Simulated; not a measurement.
# Zn2P2CaOs, PBE: a self-consistent calculation at fixed positions

Program: an electronic-structure code (development build), plane waves with its own PAW datasets. The cell is a crystal's, with a point defect. It was generated, and needn't be a real material.

## Input

Lengths are in Å, energies in eV and positions fractional. Keys for the starting density, mixing and convergence are left out.

```yaml
crystal:
  lattice:
    - [2.063422, 3.633169, -0.062845]
    - [-2.102549, 3.655759, -0.073567]
    - [0.01815, -0.13333, 7.225522]
  atoms:
    - { symbol: Zn, position: [0.269226, 0.349596, 0.620881] }
    - { symbol: Zn, position: [0.656029, 0.676073, 0.361461] }
    - { symbol: P, position: [0.346101, 0.343875, 0.26906] }
    - { symbol: P, position: [0.677717, 0.711761, 0.747233] }
    - { symbol: Ca, position: [0.021107, 0.978323, 0.010798] }
    - { symbol: Os, position: [0.973617, 0.021921, 0.58325] }
kpoints:
  mp_grid: { grid: [5, 5, 3], shift: [0.5, 0.5, 0.5] }
magnetization:
  spin_polarized: false
scf:
  occupations: { method: fermi_dirac }
  lower_state_search: "off"
hamiltonian:
  pseudopotentials: { kind: paw }
  xc: pbe
total_charge: 1
basis:
  ecutwfc: 420
```

## Result

- Free energy: -21361.3107 eV per cell, -3560.2185 eV per atom (its zero depends on the PAW datasets)
- Energy extrapolated to zero smearing: -21361.2627 eV per cell
- Valence electrons: 59
- k-points at the start of the run: 38
- Spin: not polarised

Electrons near each atom are the smooth valence density's integral over a sphere (radii in Å: Zn 1.40, P 1.39, Ca 1.40, Os 1.40). The spheres may overlap, only waves up to 11 Å⁻¹ are summed, and the values aren't ionic charges.

| Atom | Electrons |
|---|---|
| Zn 1 | 11.92 |
| Zn 2 | 11.27 |
| P 3 | 4.35 |
| P 4 | 4.46 |
| Ca 5 | 8.35 |
| Os 6 | 14.78 |

Long-wave Fourier components of the smooth valence density, as its integral over the cell times exp(-iG·r), in electrons:

| h k l | d, Å | Re | Im |
|---|---|---|---|
| 0 0 1 | 7.222 | -19.6 | 5.78 |
| 1 1 0 | 3.642 | 3.09 | -0.70 |
| 0 1 0 | 3.633 | 5.59 | 0.52 |
| 0 0 2 | 3.611 | 5.65 | -9.80 |
| 1 0 0 | 3.600 | 8.26 | -0.39 |
| 1 1 -1 | 3.302 | 11.8 | -2.52 |
| 0 1 -1 | 3.275 | -3.99 | -2.38 |
| 1 0 -1 | 3.240 | -5.58 | -8.11 |
| 0 1 1 | 3.216 | 11.8 | 6.91 |
| 1 1 1 | 3.205 | -1.85 | 2.74 |
| 1 0 1 | 3.204 | 8.73 | 7.39 |
| 1 1 -2 | 2.613 | -1.53 | 6.73 |
| 0 1 -2 | 2.591 | 23.5 | 4.74 |
| 1 0 -2 | 2.568 | 22.9 | 8.96 |

This state isn't known to be the ground state.
